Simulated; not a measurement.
# O3ZrSr, PBE: a self-consistent calculation at fixed positions

Program: an electronic-structure code (development build), plane waves with its own PAW datasets. The cell is a known structure type with other elements put in, then strained and with its atoms displaced. It was generated, and needn't be a real material.

## Input

Lengths are in Å, energies in eV and positions fractional. Keys for the starting density, mixing and convergence are left out.

```yaml
crystal:
  lattice:
    - [4.338789, 0.032588, 0.152398]
    - [0.032588, 4.167052, -0.002533]
    - [0.152398, -0.002533, 4.219916]
  atoms:
    - { symbol: O, position: [0.497529, 0.446152, 0.973401] }
    - { symbol: O, position: [0.024665, 0.450833, 0.51856] }
    - { symbol: O, position: [0.52619, 0.96032, 0.538415] }
    - { symbol: Zr, position: [0.484902, 0.469643, 0.440293] }
    - { symbol: Sr, position: [0.031917, 0.950506, 0.012828] }
kpoints:
  mp_grid: { grid: [4, 4, 4], shift: [0.5, 0.5, 0.0] }
magnetization:
  spin_polarized: false
scf:
  occupations: { method: fermi_dirac }
  lower_state_search: "off"
hamiltonian:
  pseudopotentials: { kind: paw }
  xc: pbe
basis:
  ecutwfc: 420
```

## Result

- Free energy: -9438.4087 eV per cell, -1887.6817 eV per atom (its zero depends on the PAW datasets)
- Energy extrapolated to zero smearing: -9438.4087 eV per cell
- Valence electrons: 40
- k-points at the start of the run: 32
- Spin: not polarised

Electrons near each atom are the smooth valence density's integral over a sphere (radii in Å: O 0.95, Zr 1.40, Sr 1.40). The spheres may overlap, only waves up to 11 Å⁻¹ are summed, and the values aren't ionic charges.

| Atom | Electrons |
|---|---|
| O 1 | 5.71 |
| O 2 | 5.67 |
| O 3 | 5.67 |
| Zr 4 | 10.45 |
| Sr 5 | 7.94 |

Long-wave Fourier components of the smooth valence density, as the integral over the cell of the density times exp(-iG·r), in electrons:

| h k l | d, Å | Re | Im |
|---|---|---|---|
| 1 0 0 | 4.330 | -7.09 | -2.12 |
| 0 0 1 | 4.212 | -6.29 | -0.62 |
| 0 1 0 | 4.167 | -6.66 | -1.63 |
| 1 0 1 | 3.133 | 5.28 | 0.03 |
| 1 1 0 | 3.026 | 5.51 | 2.71 |
| 1 -1 0 | 2.979 | 5.90 | -0.34 |
| 0 1 -1 | 2.965 | 5.57 | -0.40 |
| 0 1 1 | 2.959 | 5.23 | 2.79 |
| 1 0 -1 | 2.917 | 5.47 | -0.94 |
| 1 1 1 | 2.516 | 11.3 | -1.31 |
| 1 -1 1 | 2.492 | 8.80 | -8.50 |
| 1 1 -1 | 2.403 | 9.86 | 3.97 |
| 1 -1 -1 | 2.377 | 9.64 | -3.08 |
| 2 0 0 | 2.165 | 16.0 | -2.42 |

This state isn't known to be the ground state.
